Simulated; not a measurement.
# Ru4La, r2SCAN: a self-consistent calculation at fixed positions

Program: an electronic-structure code (development build), plane waves with its own PAW datasets. The cell is a crystal's, with a point defect. It was generated, and needn't be a real material.

## Input

Lengths are in Å, energies in eV and positions fractional. Keys for the starting density, mixing and convergence are left out.

```yaml
crystal:
  lattice:
    - [-0.010434, 4.00678, 4.005848]
    - [3.97824, 0.022853, 3.972562]
    - [3.96591, 3.961164, 0.035182]
  atoms:
    - { symbol: Ru, position: [0.706424, 0.583595, 0.585737] }
    - { symbol: Ru, position: [0.075949, 0.625051, 0.673928] }
    - { symbol: Ru, position: [0.682758, 0.606218, 0.103591] }
    - { symbol: Ru, position: [0.633494, 0.070232, 0.693398] }
    - { symbol: La, position: [0.010666, 0.009484, 0.954674] }
kpoints:
  mp_grid: { grid: [4, 4, 4], shift: [0.5, 0.0, 0.0] }
magnetization:
  spin_polarized: false
scf:
  occupations: { method: fermi_dirac }
  lower_state_search: "off"
hamiltonian:
  pseudopotentials: { kind: paw }
  xc: r2scan
basis:
  ecutwfc: 500
```

## Result

- Free energy: -29822.3270 eV per cell, -5964.4654 eV per atom (its zero depends on the PAW datasets)
- Energy extrapolated to zero smearing: -29822.1669 eV per cell
- Valence electrons: 75
- k-points at the start of the run: 32
- Spin: not polarised

Electrons near each atom are the smooth valence density's integral over a sphere (radii in Å: Ru 1.40, La 1.40). The spheres may overlap, only waves up to 11 Å⁻¹ are summed, and the values aren't ionic charges.

| Atom | Electrons |
|---|---|
| Ru 1 | 14.96 |
| Ru 2 | 15.19 |
| Ru 3 | 15.15 |
| Ru 4 | 15.06 |
| La 5 | 8.21 |

Long-wave Fourier components of the smooth valence density, as its integral over the cell times exp(-iG·r), in electrons:

| h k l | d, Å | Re | Im |
|---|---|---|---|
| 1 0 0 | 4.623 | 0.96 | 27.1 |
| 1 1 1 | 4.607 | -13.3 | -14.5 |
| 0 1 0 | 4.572 | -11.6 | 17.3 |
| 0 0 1 | 4.553 | -4.54 | 23.8 |
| 0 1 1 | 3.977 | 5.84 | 2.92 |
| 1 0 1 | 3.972 | -0.35 | 2.69 |
| 1 1 0 | 3.971 | -7.16 | -1.08 |
| 2 1 1 | 2.833 | 3.91 | -4.00 |
| 1 -1 0 | 2.819 | 1.13 | -9.77 |
| 1 2 1 | 2.811 | 3.84 | -3.79 |
| 1 0 -1 | 2.809 | 3.09 | -5.09 |
| 1 1 2 | 2.803 | 1.60 | -8.48 |
| 0 1 -1 | 2.784 | 5.37 | -4.40 |
| 2 0 1 | 2.410 | 13.3 | 7.63 |

This state isn't known to be the ground state.
